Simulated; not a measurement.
# Cr2Mn4O8, BLYP: a self-consistent calculation at fixed positions

Program: an electronic-structure code (development build), plane waves with its own PAW datasets. The cell is a known structure type with other elements put in, at an estimated volume. It was generated, and needn't be a real material.

## Input

Lengths are in Å, energies in eV and positions fractional. Keys for the starting density, mixing and convergence are left out.

```yaml
crystal:
  lattice:
    - [0.0, 4.05724161, 4.05724161]
    - [4.05724161, 0.0, 4.05724161]
    - [4.05724161, 4.05724161, 0.0]
  atoms:
    - { symbol: Cr, position: [0.0, 0.0, 0.0] }
    - { symbol: Cr, position: [0.25, 0.25, 0.25] }
    - { symbol: Mn, position: [0.625, 0.625, 0.625] }
    - { symbol: Mn, position: [0.125, 0.625, 0.625] }
    - { symbol: Mn, position: [0.625, 0.625, 0.125] }
    - { symbol: Mn, position: [0.625, 0.125, 0.625] }
    - { symbol: O, position: [0.376, 0.376, 0.376] }
    - { symbol: O, position: [0.378, 0.874, 0.874] }
    - { symbol: O, position: [0.376, 0.376, 0.872] }
    - { symbol: O, position: [0.874, 0.378, 0.874] }
    - { symbol: O, position: [0.872, 0.376, 0.376] }
    - { symbol: O, position: [0.874, 0.874, 0.874] }
    - { symbol: O, position: [0.376, 0.872, 0.376] }
    - { symbol: O, position: [0.874, 0.874, 0.378] }
kpoints:
  mp_grid: { grid: [4, 4, 4], shift: [0.0, 0.0, 0.0] }
magnetization:
  spin_polarized: false
scf:
  occupations: { method: fermi_dirac, width: 0.0242 }
  lower_state_search: "off"
hamiltonian:
  pseudopotentials: { kind: paw }
  xc: blyp
basis:
  ecutwfc: 420
```

## Result

- Free energy: -26947.8577 eV per cell, -1924.8470 eV per atom (its zero depends on the PAW datasets)
- Energy extrapolated to zero smearing: -26947.8315 eV per cell
- Valence electrons: 136
- k-points at the start of the run: 8
- Spin: not polarised

Electrons near each atom are the smooth valence density's integral over a sphere (radii in Å: Cr 1.40, Mn 1.40, O 0.95). The spheres may overlap, only waves up to 11 Å⁻¹ are summed, and the values aren't ionic charges.

| Atom | Electrons |
|---|---|
| Cr 1 | 15.30 |
| Cr 2 | 15.30 |
| Mn 3 | 15.15 |
| Mn 4 | 15.15 |
| Mn 5 | 15.15 |
| Mn 6 | 15.15 |
| O 7 | 5.80 |
| O 8 | 5.80 |
| O 9 | 5.80 |
| O 10 | 5.80 |
| O 11 | 5.80 |
| O 12 | 5.80 |
| O 13 | 5.80 |
| O 14 | 5.80 |

Long-wave Fourier components of the smooth valence density, as its integral over the cell times exp(-iG·r), in electrons:

| h k l | d, Å | Re | Im |
|---|---|---|---|
| 0 0 1 | 4.685 | -6.63 | 6.63 |
| 0 1 0 | 4.685 | -6.63 | 6.63 |
| 1 0 0 | 4.685 | -6.63 | 6.63 |
| 1 1 1 | 4.685 | -6.63 | -6.63 |
| 0 1 -1 | 2.869 | 18.1 | 0.00 |
| 1 0 -1 | 2.869 | 18.1 | 0.00 |
| 1 1 2 | 2.869 | 18.1 | 0.00 |
| 1 2 1 | 2.869 | 18.1 | 0.00 |
| 1 -1 0 | 2.869 | 18.1 | 0.00 |
| 2 1 1 | 2.869 | 18.1 | 0.00 |
| 0 1 2 | 2.447 | 20.9 | 20.9 |
| 0 2 1 | 2.447 | 20.9 | 20.9 |
| 1 0 2 | 2.447 | 20.9 | 20.9 |
| 1 1 -1 | 2.447 | 20.9 | -20.9 |

This state isn't known to be the ground state.
